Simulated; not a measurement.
# Ge2Mn2Yb, a composed functional: a self-consistent calculation at fixed positions

Program: an electronic-structure code (development build), plane waves with its own PAW datasets. The cell is strained, with displaced atoms. It was generated, and needn't be a real material.

## Input

Lengths are in Å, energies in eV and positions fractional. Keys for the starting density, mixing and convergence are left out.

```yaml
crystal:
  lattice:
    - [0.000761, 3.949844, -0.003111]
    - [3.948688, 0.000761, 0.000519]
    - [1.974023, 1.979511, -5.358587]
  atoms:
    - { symbol: Ge, position: [0.367846, 0.408746, 0.214169] }
    - { symbol: Ge, position: [0.571154, 0.636646, 0.766145] }
    - { symbol: Mn, position: [0.737857, 0.22308, 0.500674] }
    - { symbol: Mn, position: [0.245718, 0.741148, 0.460827] }
    - { symbol: Yb, position: [0.028073, 0.030344, 0.943491] }
kpoints:
  mp_grid: { grid: [5, 5, 4], shift: [0.0, 0.0, 0.0] }
magnetization:
  spin_polarized: false
scf:
  occupations: { method: fermi_dirac }
  lower_state_search: standard
hamiltonian:
  pseudopotentials: { kind: paw }
  xc: { exchange: r2scan, correlation: pbesol }
basis:
  ecutwfc: 500
```

## Result

- Free energy: -30249.1436 eV per cell, -6049.8287 eV per atom (its zero depends on the PAW datasets)
- Energy extrapolated to zero smearing: -30249.0024 eV per cell
- Valence electrons: 82
- k-points at the start of the run: 51
- Spin: not polarised

Electrons near each atom are the smooth valence density's integral over a sphere (radii in Å: Ge 1.40, Mn 1.40, Yb 1.40). The spheres may overlap, only waves up to 11 Å⁻¹ are summed, and the values aren't ionic charges.

| Atom | Electrons |
|---|---|
| Ge 1 | 13.42 |
| Ge 2 | 13.44 |
| Mn 3 | 14.67 |
| Mn 4 | 14.66 |
| Yb 5 | 22.08 |

Long-wave Fourier components of the smooth valence density, as its integral over the cell times exp(-iG·r), in electrons:

| h k l | d, Å | Re | Im |
|---|---|---|---|
| 0 0 1 | 5.357 | -2.64 | 4.33 |
| 1 0 1 | 3.708 | 0.65 | -1.08 |
| 0 1 0 | 3.705 | 3.20 | -1.01 |
| 0 1 1 | 3.705 | 3.07 | 4.73 |
| 1 0 0 | 3.704 | 0.39 | -6.59 |
| 1 1 1 | 2.793 | 15.2 | -3.75 |
| 1 -1 0 | 2.792 | 13.4 | 7.57 |
| 0 0 2 | 2.679 | 12.5 | 12.3 |
| 1 0 2 | 2.651 | 27.0 | 12.1 |
| 0 1 -1 | 2.649 | 18.7 | -9.79 |
| 0 1 2 | 2.648 | 18.8 | 6.03 |
| 1 0 -1 | 2.647 | 24.1 | -6.80 |
| 1 1 2 | 2.478 | 31.9 | 12.3 |
| 1 -1 1 | 2.477 | 32.7 | 6.82 |

This state isn't known to be the ground state.
